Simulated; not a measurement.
# Au2Rb2Se2, BLYP: a self-consistent calculation at fixed positions

Program: an electronic-structure code (development build), plane waves with its own PAW datasets. The cell is strained, with displaced atoms. It was generated, and needn't be a real material.

## Input

Lengths are in Å, energies in eV and positions fractional. Keys for the starting density, mixing and convergence are left out.

```yaml
crystal:
  lattice:
    - [3.596876, 4.292227, 0.073426]
    - [3.499406, -4.212889, -0.092371]
    - [0.018838, -0.134198, -6.946799]
  atoms:
    - { symbol: Au, position: [0.003244, 0.997621, 0.990409] }
    - { symbol: Au, position: [0.006223, 0.994538, 0.510902] }
    - { symbol: Rb, position: [0.368202, 0.623523, 0.75801] }
    - { symbol: Rb, position: [0.630555, 0.373559, 0.241726] }
    - { symbol: Se, position: [0.78615, 0.198779, 0.747063] }
    - { symbol: Se, position: [0.196502, 0.785202, 0.254795] }
kpoints:
  mp_grid: { grid: [3, 4, 3], shift: [0.5, 0.0, 0.5] }
magnetization:
  spin_polarized: false
scf:
  occupations: { method: fermi_dirac }
  lower_state_search: "off"
hamiltonian:
  pseudopotentials: { kind: paw }
  xc: blyp
basis:
  ecutwfc: 420
```

## Result

- Free energy: -43876.9045 eV per cell, -7312.8174 eV per atom (its zero depends on the PAW datasets)
- Energy extrapolated to zero smearing: -43876.9045 eV per cell
- Valence electrons: 88
- k-points at the start of the run: 19
- Spin: not polarised

Electrons near each atom are the smooth valence density's integral over a sphere (radii in Å: Au 1.40, Rb 1.40, Se 1.40). The spheres may overlap, only waves up to 11 Å⁻¹ are summed, and the values aren't ionic charges.

| Atom | Electrons |
|---|---|
| Au 1 | 17.89 |
| Au 2 | 17.83 |
| Rb 3 | 7.45 |
| Rb 4 | 7.44 |
| Se 5 | 15.14 |
| Se 6 | 15.09 |

Long-wave Fourier components of the smooth valence density, as the integral over the cell of the density times exp(-iG·r), in electrons:

| h k l | d, Å | Re | Im |
|---|---|---|---|
| 0 0 1 | 6.943 | 0.04 | 2.21 |
| 1 0 0 | 5.509 | 31.3 | -0.58 |
| 0 1 0 | 5.386 | 30.5 | 1.10 |
| 1 0 -1 | 4.359 | 15.9 | -0.15 |
| 0 1 1 | 4.317 | 16.3 | 2.65 |
| 1 0 1 | 4.273 | -17.0 | 0.99 |
| 1 -1 0 | 4.249 | 6.66 | -1.70 |
| 0 1 -1 | 4.197 | -17.3 | -3.52 |
| 1 -1 -1 | 3.689 | 23.6 | -1.16 |
| 1 -1 1 | 3.563 | -22.0 | 2.28 |
| 1 1 0 | 3.547 | 60.2 | 2.48 |
| 0 0 2 | 3.471 | -7.64 | 0.05 |
| 1 1 1 | 3.167 | -0.19 | 1.54 |
| 1 1 -1 | 3.151 | 0.04 | -1.65 |

This state isn't known to be the ground state.
